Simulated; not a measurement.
# BaAlGeH, PBE: a self-consistent calculation at fixed positions

Program: an electronic-structure code (development build), plane waves with its own PAW datasets. The cell matches entry 4302558 of the Crystallography Open Database, at 0.993 times its volume per atom.

## Input

Lengths are in Å, energies in eV and positions fractional. Keys for the starting density, mixing and convergence are left out.

```yaml
crystal:
  lattice:
    - [2.167303, 3.753877, 0.0]
    - [-2.167303, 3.753877, 0.0]
    - [0.0, 0.0, 5.203774]
  atoms:
    - { symbol: Ba, position: [0.0, 0.0, 0.0] }
    - { symbol: Al, position: [0.66667, 0.66666, 0.5395] }
    - { symbol: Ge, position: [0.33333, 0.33334, 0.4551] }
    - { symbol: H, position: [0.66667, 0.66666, 0.8703] }
kpoints:
  mp_grid: { grid: [5, 5, 4], shift: [0.0, 0.0, 0.0] }
magnetization:
  spin_polarized: false
scf:
  occupations: { method: fermi_dirac, width: 0.0265 }
  lower_state_search: "off"
hamiltonian:
  pseudopotentials: { kind: paw }
  xc: pbe
basis:
  ecutwfc: 420
```

## Result

- Free energy: -10799.9997 eV per cell, -2699.9999 eV per atom (its zero depends on the PAW datasets)
- Energy extrapolated to zero smearing: -10799.9997 eV per cell
- Valence electrons: 28
- k-points at the start of the run: 17
- Spin: not polarised

Electrons near each atom are the smooth valence density's integral over a sphere (radii in Å: Ba 1.40, Al 1.40, Ge 1.40, H 0.66). The spheres may overlap, only waves up to 11 Å⁻¹ are summed, and the values aren't ionic charges.

| Atom | Electrons |
|---|---|
| Ba 1 | 7.39 |
| Al 2 | 2.22 |
| Ge 3 | 13.04 |
| H 4 | 0.69 |

Long-wave Fourier components of the smooth valence density, as its integral over the cell times exp(-iG·r), in electrons:

| h k l | d, Å | Re | Im |
|---|---|---|---|
| 0 0 1 | 5.204 | -6.13 | -2.31 |
| 1 0 0 | 3.754 | -1.60 | -7.90 |
| 1 1 0 | 3.754 | -1.60 | 7.90 |
| 0 1 0 | 3.754 | -1.60 | -7.90 |
| 1 1 1 | 3.044 | 11.2 | -7.14 |
| 1 1 -1 | 3.044 | 5.23 | -9.18 |
| 0 1 1 | 3.044 | 5.23 | 9.18 |
| 0 1 -1 | 3.044 | 11.2 | 7.14 |
| 1 0 1 | 3.044 | 5.23 | 9.18 |
| 1 0 -1 | 3.044 | 11.2 | 7.14 |
| 0 0 2 | 2.602 | 10.0 | 5.31 |
| 2 1 0 | 2.167 | 9.57 | 0.00 |
| 1 2 0 | 2.167 | 9.57 | 0.00 |
| 1 -1 0 | 2.167 | 9.57 | 0.00 |

This state isn't known to be the ground state.
